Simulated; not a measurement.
# Ge4Ba4Pt4, PBE: a self-consistent calculation at fixed positions

Program: an electronic-structure code (development build), plane waves with its own PAW datasets. The cell is strained, with displaced atoms. It was generated, and needn't be a real material.

## Input

Lengths are in Å, energies in eV and positions fractional. Keys for the starting density, mixing and convergence are left out.

```yaml
crystal:
  lattice:
    - [6.948792, 0.003778, -0.010539]
    - [0.003778, 6.922032, -0.025045]
    - [-0.010539, -0.025045, 6.963863]
  atoms:
    - { symbol: Ge, position: [0.834015, 0.84966, 0.847731] }
    - { symbol: Ge, position: [0.653061, 0.139404, 0.334872] }
    - { symbol: Ge, position: [0.316446, 0.635469, 0.180529] }
    - { symbol: Ge, position: [0.163785, 0.316377, 0.66046] }
    - { symbol: Ba, position: [0.085345, 0.1451, 0.145888] }
    - { symbol: Ba, position: [0.355613, 0.842792, 0.641858] }
    - { symbol: Ba, position: [0.630434, 0.355367, 0.870853] }
    - { symbol: Ba, position: [0.880339, 0.636119, 0.357156] }
    - { symbol: Pt, position: [0.418049, 0.436486, 0.419075] }
    - { symbol: Pt, position: [0.066063, 0.621882, 0.950849] }
    - { symbol: Pt, position: [0.897955, 0.098139, 0.556388] }
    - { symbol: Pt, position: [0.560105, 0.880248, 0.101452] }
kpoints:
  mp_grid: { grid: [3, 3, 3], shift: [0.5, 0.5, 0.0] }
magnetization:
  spin_polarized: false
scf:
  occupations: { method: fermi_dirac }
  lower_state_search: "off"
hamiltonian:
  pseudopotentials: { kind: paw }
  xc: pbe
basis:
  ecutwfc: 420
```

## Result

- Free energy: -91079.4509 eV per cell, -7589.9542 eV per atom (its zero depends on the PAW datasets)
- Energy extrapolated to zero smearing: -91079.3847 eV per cell
- Valence electrons: 168
- k-points at the start of the run: 14
- Spin: not polarised

Electrons near each atom are the smooth valence density's integral over a sphere (radii in Å: Ge 1.40, Ba 1.40, Pt 1.40). The spheres may overlap, only waves up to 11 Å⁻¹ are summed, and the values aren't ionic charges.

| Atom | Electrons |
|---|---|
| Ge 1 | 13.00 |
| Ge 2 | 13.13 |
| Ge 3 | 13.40 |
| Ge 4 | 12.86 |
| Ba 5 | 7.38 |
| Ba 6 | 7.36 |
| Ba 7 | 7.35 |
| Ba 8 | 7.41 |
| Pt 9 | 17.05 |
| Pt 10 | 17.05 |
| Pt 11 | 17.05 |
| Pt 12 | 16.98 |

Long-wave Fourier components of the smooth valence density, as its integral over the cell times exp(-iG·r), in electrons:

| h k l | d, Å | Re | Im |
|---|---|---|---|
| 0 0 1 | 6.964 | -1.11 | -8.98 |
| 1 0 0 | 6.949 | 1.48 | 0.96 |
| 0 1 0 | 6.922 | -0.33 | 5.26 |
| 0 1 -1 | 4.927 | -5.32 | 34.8 |
| 1 0 -1 | 4.926 | 4.93 | -28.9 |
| 1 0 1 | 4.911 | 2.08 | 29.3 |
| 1 1 0 | 4.907 | 5.06 | 33.8 |
| 1 -1 0 | 4.901 | -0.30 | 37.2 |
| 0 1 1 | 4.892 | 2.54 | 41.5 |
| 1 1 -1 | 4.025 | -25.7 | 10.8 |
| 1 -1 1 | 4.014 | -12.9 | 6.24 |
| 1 -1 -1 | 4.003 | -27.3 | -22.0 |
| 1 1 1 | 3.997 | -19.1 | -9.27 |
| 0 0 2 | 3.482 | 6.44 | -0.47 |

This state isn't known to be the ground state.
